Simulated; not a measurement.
# N5Br4Ru3Zn, r2SCAN: a self-consistent calculation at fixed positions

Program: an electronic-structure code (development build), plane waves with its own PAW datasets. The cell is a stack of two films. It was generated, and needn't be a real material.

## Input

Lengths are in Å, energies in eV and positions fractional. Keys for the starting density, mixing and convergence are left out.

```yaml
crystal:
  lattice:
    - [4.017217, 0.022384, -0.008358]
    - [-0.022384, -4.090761, 0.031965]
    - [-0.044274, -0.169323, 21.80959]
  atoms:
    - { symbol: "N", position: [0.253432, 0.831822, 0.046947] }
    - { symbol: "N", position: [0.272735, 0.942965, 0.255037] }
    - { symbol: "N", position: [0.252644, 0.857933, 0.439495] }
    - { symbol: "N", position: [0.232402, 0.883953, 0.651336] }
    - { symbol: Br, position: [0.715377, 0.447317, 0.147463] }
    - { symbol: Br, position: [0.660697, 0.389711, 0.337118] }
    - { symbol: Br, position: [0.774728, 0.406023, 0.558213] }
    - { symbol: Br, position: [0.674264, 0.378349, 0.751041] }
    - { symbol: Ru, position: [0.975544, 0.273507, 0.863095] }
    - { symbol: Ru, position: [0.455899, 0.350702, 0.943736] }
    - { symbol: Ru, position: [0.94014, 0.79787, 0.946673] }
    - { symbol: Zn, position: [0.378847, 0.8804, 0.860373] }
    - { symbol: "N", position: [0.915954, 0.314481, 0.941566] }
kpoints:
  mp_grid: { grid: [5, 5, 1], shift: [0.0, 0.0, 0.5] }
magnetization:
  spin_polarized: false
scf:
  occupations: { method: fermi_dirac }
  lower_state_search: "off"
hamiltonian:
  pseudopotentials: { kind: paw }
  xc: r2scan
basis:
  ecutwfc: 500
```

## Result

- Free energy: -34058.4732 eV per cell, -2619.8826 eV per atom (its zero depends on the PAW datasets)
- Energy extrapolated to zero smearing: -34057.9200 eV per cell
- Valence electrons: 113
- k-points at the start of the run: 13
- Spin: not polarised

Electrons near each atom are the smooth valence density's integral over a sphere (radii in Å: N 1.02, Br 1.40, Ru 1.40, Zn 1.40). The spheres may overlap, only waves up to 11 Å⁻¹ are summed, and the values aren't ionic charges.

| Atom | Electrons |
|---|---|
| N 1 | 4.08 |
| N 2 | 3.94 |
| N 3 | 3.95 |
| N 4 | 3.96 |
| Br 5 | 5.70 |
| Br 6 | 5.66 |
| Br 7 | 5.68 |
| Br 8 | 5.90 |
| Ru 9 | 15.66 |
| Ru 10 | 15.37 |
| Ru 11 | 15.22 |
| Zn 12 | 11.37 |
| N 13 | 5.43 |

Long-wave Fourier components of the smooth valence density, as its integral over the cell times exp(-iG·r), in electrons:

| h k l | d, Å | Re | Im |
|---|---|---|---|
| 0 0 1 | 21.808 | 43.5 | 27.3 |
| 0 0 2 | 10.904 | 17.4 | 40.6 |
| 0 0 3 | 7.269 | -1.70 | 37.0 |
| 0 0 4 | 5.452 | -16.1 | 18.6 |
| 0 0 5 | 4.362 | -13.1 | 9.54 |
| 0 1 0 | 4.090 | -2.83 | -6.15 |
| 0 1 1 | 4.032 | 5.47 | -2.17 |
| 1 0 0 | 4.017 | 3.05 | -1.49 |
| 0 1 -1 | 4.009 | -7.38 | -4.57 |
| 1 0 -1 | 3.953 | 5.14 | -7.36 |
| 1 0 1 | 3.948 | 6.25 | 4.98 |
| 0 1 2 | 3.849 | 5.32 | 7.91 |
| 0 1 -2 | 3.810 | -11.0 | 1.80 |
| 1 0 -2 | 3.774 | 2.36 | -5.24 |

This state isn't known to be the ground state.
